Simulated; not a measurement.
# B2Co3Hf, a composed functional: a self-consistent calculation at fixed positions

Program: an electronic-structure code (development build), plane waves with its own PAW datasets. The cell is strained, with displaced atoms. It was generated, and needn't be a real material.

## Input

Lengths are in Å, energies in eV and positions fractional. Keys for the starting density, mixing and convergence are left out.

```yaml
crystal:
  lattice:
    - [2.308912, 4.064647, 0.027363]
    - [-2.366467, 4.097876, 0.016164]
    - [0.007025, 0.015763, 2.952624]
  atoms:
    - { symbol: B, position: [0.311483, 0.29306, 0.083839] }
    - { symbol: B, position: [0.675966, 0.643316, 0.03751] }
    - { symbol: Co, position: [0.495154, 0.505878, 0.567004] }
    - { symbol: Co, position: [0.516581, 0.963064, 0.552408] }
    - { symbol: Co, position: [0.040426, 0.460124, 0.529916] }
    - { symbol: Hf, position: [0.980583, 0.98981, 0.962064] }
kpoints:
  mp_grid: { grid: [5, 5, 6], shift: [0.5, 0.0, 0.5] }
magnetization:
  spin_polarized: false
scf:
  occupations: { method: fermi_dirac }
  lower_state_search: "off"
hamiltonian:
  pseudopotentials: { kind: paw }
  xc: { exchange: { rpbe: 0.73, pbe: 0.27 }, correlation: lyp }
basis:
  ecutwfc: 420
```

## Result

- Free energy: -31422.6075 eV per cell, -5237.1012 eV per atom (its zero depends on the PAW datasets)
- Energy extrapolated to zero smearing: -31422.5581 eV per cell
- Valence electrons: 83
- k-points at the start of the run: 75
- Spin: not polarised

Electrons near each atom are the smooth valence density's integral over a sphere (radii in Å: B 1.15, Co 1.39, Hf 1.40). The spheres may overlap, only waves up to 11 Å⁻¹ are summed, and the values aren't ionic charges.

| Atom | Electrons |
|---|---|
| B 1 | 3.68 |
| B 2 | 3.44 |
| Co 3 | 17.87 |
| Co 4 | 18.08 |
| Co 5 | 18.19 |
| Hf 6 | 24.27 |

Long-wave Fourier components of the smooth valence density, as its integral over the cell times exp(-iG·r), in electrons:

| h k l | d, Å | Re | Im |
|---|---|---|---|
| 0 1 0 | 4.082 | 4.45 | 1.23 |
| 1 1 0 | 4.081 | 3.51 | 1.32 |
| 1 0 0 | 4.032 | 3.98 | -0.13 |
| 0 0 1 | 2.953 | -16.4 | 14.6 |
| 1 1 1 | 2.404 | 24.1 | 6.50 |
| 0 1 1 | 2.393 | 22.8 | 1.45 |
| 1 0 1 | 2.393 | 22.9 | 1.37 |
| 0 1 -1 | 2.391 | 24.8 | 0.06 |
| 1 1 -1 | 2.380 | 24.0 | 0.82 |
| 1 0 -1 | 2.371 | 23.5 | 6.11 |
| 1 2 0 | 2.366 | 4.96 | 3.68 |
| 1 -1 0 | 2.337 | 7.02 | 10.2 |
| 2 1 0 | 2.337 | 4.67 | 7.66 |
| 0 2 0 | 2.041 | 38.6 | 9.67 |

This state isn't known to be the ground state.
